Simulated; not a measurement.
# F2O2KBi, a composed functional: a self-consistent calculation at fixed positions

Program: an electronic-structure code (development build), plane waves with its own PAW datasets. The cell is a known structure type with other elements put in, at an estimated volume, with no exact symmetry. It was generated, and needn't be a real material.

## Input

Lengths are in Å, energies in eV and positions fractional. Keys for the starting density, mixing and convergence are left out.

```yaml
crystal:
  lattice:
    - [1.37895413, -4.09331068, 0.0556815]
    - [-0.02408513, 2.30788921, -3.74391963]
    - [5.70276079, 4.07936676, -0.0187895]
  atoms:
    - { symbol: F, position: [0.336679, 0.692782, 0.075861] }
    - { symbol: F, position: [0.628974, 0.403937, 0.938284] }
    - { symbol: O, position: [0.085658, 0.89293, 0.308025] }
    - { symbol: O, position: [0.919662, 0.111035, 0.688236] }
    - { symbol: K, position: [0.503956, 0.458328, 0.512278] }
    - { symbol: Bi, position: [0.044543, 0.036968, 0.984905] }
kpoints:
  mp_grid: { grid: [5, 5, 3], shift: [0.0, 0.0, 0.0] }
magnetization:
  spin_polarized: false
scf:
  occupations: { method: fermi_dirac }
  lower_state_search: "off"
hamiltonian:
  pseudopotentials: { kind: paw }
  xc:
    exchange: { pbe: { weight: 1.0, kappa: 0.493, mu: 0.2165 } }
    correlation: pbesol
basis:
  ecutwfc: 420
```

## Result

- Free energy: -16672.3967 eV per cell, -2778.7328 eV per atom (its zero depends on the PAW datasets)
- Energy extrapolated to zero smearing: -16672.3828 eV per cell
- Valence electrons: 50
- k-points at the start of the run: 38
- Spin: not polarised

Electrons near each atom are the smooth valence density's integral over a sphere (radii in Å: F 0.96, O 0.95, K 1.40, Bi 1.40). The spheres may overlap, only waves up to 11 Å⁻¹ are summed, and the values aren't ionic charges.

| Atom | Electrons |
|---|---|
| F 1 | 6.64 |
| F 2 | 6.66 |
| O 3 | 5.40 |
| O 4 | 5.53 |
| K 5 | 7.85 |
| Bi 6 | 12.73 |

Long-wave Fourier components of the smooth valence density, as its integral over the cell times exp(-iG·r), in electrons:

| h k l | d, Å | Re | Im |
|---|---|---|---|
| 0 0 1 | 6.588 | 12.7 | 1.13 |
| 0 1 0 | 3.716 | 3.97 | -1.60 |
| 1 -1 -1 | 3.705 | 3.89 | -3.58 |
| 1 0 0 | 3.663 | 4.31 | -3.29 |
| 1 -1 0 | 3.558 | 15.4 | -3.21 |
| 0 1 1 | 3.533 | 15.0 | 0.79 |
| 1 0 -1 | 3.457 | 12.8 | -3.36 |
| 0 0 2 | 3.294 | 14.0 | -0.11 |
| 0 1 -1 | 3.004 | -5.05 | 1.91 |
| 1 0 1 | 2.996 | -3.92 | -2.51 |
| 1 -1 -2 | 2.978 | -4.08 | -6.99 |
| 1 -1 1 | 2.761 | -3.97 | 2.64 |
| 0 1 2 | 2.732 | -3.98 | -1.67 |
| 1 0 -2 | 2.683 | -4.28 | -2.94 |

This state isn't known to be the ground state.
